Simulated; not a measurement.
# CsCrP2S7, PBE: a self-consistent calculation at fixed positions

Program: an electronic-structure code (development build), plane waves with its own PAW datasets. The cell matches entry 2228057 of the Crystallography Open Database, at 0.979 times its volume per atom.

## Input

Lengths are in Å, energies in eV and positions fractional. Keys for the starting density, mixing and convergence are left out.

```yaml
crystal:
  lattice:
    - [4.262573, 4.738834, 0.0]
    - [4.262573, -4.738834, 0.0]
    - [0.883133, 0.0, -6.643571]
  atoms:
    - { symbol: Cs, position: [0.89716, 0.10284, 0.0] }
    - { symbol: Cr, position: [0.48837, 0.51163, 0.5] }
    - { symbol: P, position: [0.94007, 0.66113, 0.5753] }
    - { symbol: P, position: [0.33887, 0.05993, 0.4247] }
    - { symbol: S, position: [0.67587, 0.64289, 0.7663] }
    - { symbol: S, position: [0.35711, 0.32413, 0.2337] }
    - { symbol: S, position: [0.84387, 0.52393, 0.3352] }
    - { symbol: S, position: [0.47607, 0.15613, 0.6648] }
    - { symbol: S, position: [0.17438, 0.54942, 0.7166] }
    - { symbol: S, position: [0.45058, 0.82562, 0.2834] }
    - { symbol: S, position: [0.0073, 0.9927, 0.5] }
kpoints:
  mp_grid: { grid: [3, 3, 3], shift: [0.5, 0.5, 0.0] }
magnetization:
  spin_polarized: false
scf:
  occupations: { method: fermi_dirac }
  lower_state_search: "off"
hamiltonian:
  pseudopotentials: { kind: paw }
  xc: pbe
basis:
  ecutwfc: 420
```

## Result

- Free energy: -16879.3096 eV per cell, -1534.4827 eV per atom (its zero depends on the PAW datasets)
- Energy extrapolated to zero smearing: -16879.1551 eV per cell
- Valence electrons: 75
- k-points at the start of the run: 10
- Spin: not polarised

Electrons near each atom are the smooth valence density's integral over a sphere (radii in Å: Cs 1.40, Cr 1.40, P 1.39, S 1.32). The spheres may overlap, only waves up to 11 Å⁻¹ are summed, and the values aren't ionic charges.

| Atom | Electrons |
|---|---|
| Cs 1 | 6.69 |
| Cr 2 | 13.46 |
| P 3 | 5.71 |
| P 4 | 5.71 |
| S 5 | 5.49 |
| S 6 | 5.49 |
| S 7 | 5.48 |
| S 8 | 5.48 |
| S 9 | 5.51 |
| S 10 | 5.51 |
| S 11 | 5.53 |

Long-wave Fourier components of the smooth valence density, as its integral over the cell times exp(-iG·r), in electrons:

| h k l | d, Å | Re | Im |
|---|---|---|---|
| 0 0 1 | 6.644 | -24.1 | 0.00 |
| 0 1 0 | 6.308 | -10.6 | 0.92 |
| 1 0 0 | 6.308 | -10.6 | -0.92 |
| 0 1 1 | 4.817 | 8.79 | -8.48 |
| 1 0 1 | 4.817 | 8.79 | 8.48 |
| 1 -1 0 | 4.739 | 14.7 | -3.04 |
| 0 1 -1 | 4.365 | 13.8 | -2.06 |
| 1 0 -1 | 4.365 | 13.8 | 2.06 |
| 1 1 0 | 4.225 | 5.39 | 0.00 |
| 1 -1 1 | 3.858 | -8.82 | 9.56 |
| 1 -1 -1 | 3.858 | -8.82 | 9.56 |
| 1 1 1 | 3.799 | -10.2 | 0.00 |
| 1 1 -1 | 3.370 | 0.88 | 0.00 |
| 0 0 2 | 3.322 | 4.31 | 0.00 |

This state isn't known to be the ground state.
